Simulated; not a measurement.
# Pt3Er3Sn3, PBE: a self-consistent calculation at fixed positions

Program: an electronic-structure code (development build), plane waves with its own PAW datasets. The cell is a known structure type with other elements put in, then strained and with its atoms displaced. It was generated, and needn't be a real material.

## Input

Lengths are in Å, energies in eV and positions fractional. Keys for the starting density, mixing and convergence are left out.

```yaml
crystal:
  lattice:
    - [7.679257, -0.001653, 0.133698]
    - [-3.84106, 6.451903, -0.076428]
    - [0.066946, -0.005539, 3.806737]
  atoms:
    - { symbol: Pt, position: [0.300964, 0.656019, 0.982707] }
    - { symbol: Pt, position: [0.678316, 0.324332, 0.995452] }
    - { symbol: Er, position: [0.594271, 0.997219, 0.522829] }
    - { symbol: Er, position: [0.435601, 0.424325, 0.516159] }
    - { symbol: Er, position: [0.021484, 0.60455, 0.448865] }
    - { symbol: Pt, position: [0.021649, 0.011569, 0.496636] }
    - { symbol: Sn, position: [0.253446, 0.010226, 0.985834] }
    - { symbol: Sn, position: [0.753892, 0.75115, 0.047501] }
    - { symbol: Sn, position: [0.008235, 0.255554, 0.991298] }
kpoints:
  mp_grid: { grid: [3, 3, 5], shift: [0.0, 0.5, 0.0] }
magnetization:
  spin_polarized: false
scf:
  occupations: { method: fermi_dirac }
  lower_state_search: "off"
hamiltonian:
  pseudopotentials: { kind: paw }
  xc: pbe
basis:
  ecutwfc: 420
```

## Result

- Free energy: -91907.8211 eV per cell, -10211.9801 eV per atom (its zero depends on the PAW datasets)
- Energy extrapolated to zero smearing: -91906.9729 eV per cell
- Valence electrons: 162
- k-points at the start of the run: 23
- Spin: not polarised

Electrons near each atom are the smooth valence density's integral over a sphere (radii in Å: Pt 1.40, Er 1.40, Sn 1.40). The spheres may overlap, only waves up to 11 Å⁻¹ are summed, and the values aren't ionic charges.

| Atom | Electrons |
|---|---|
| Pt 1 | 17.12 |
| Pt 2 | 17.03 |
| Er 3 | 20.07 |
| Er 4 | 20.07 |
| Er 5 | 20.18 |
| Pt 6 | 17.29 |
| Sn 7 | 12.49 |
| Sn 8 | 12.40 |
| Sn 9 | 12.46 |

Long-wave Fourier components of the smooth valence density, as its integral over the cell times exp(-iG·r), in electrons:

| h k l | d, Å | Re | Im |
|---|---|---|---|
| 1 -1 0 | 6.598 | -4.32 | -1.24 |
| 1 0 0 | 6.596 | 1.12 | -3.01 |
| 0 1 0 | 6.451 | -1.81 | 0.42 |
| 2 -1 0 | 3.838 | 4.18 | -8.87 |
| 0 0 1 | 3.805 | -6.91 | -1.15 |
| 1 -2 0 | 3.752 | 8.74 | 12.8 |
| 1 1 0 | 3.751 | 11.9 | 15.2 |
| 1 -1 1 | 3.342 | -11.6 | 0.34 |
| 1 0 1 | 3.337 | 3.49 | -8.79 |
| 2 -2 0 | 3.299 | 25.3 | -5.62 |
| 2 0 0 | 3.298 | 17.0 | -12.8 |
| 0 1 -1 | 3.282 | -11.2 | -7.34 |
| 0 1 1 | 3.273 | 0.82 | 1.28 |
| 1 0 -1 | 3.256 | -2.50 | 8.22 |

This state isn't known to be the ground state.
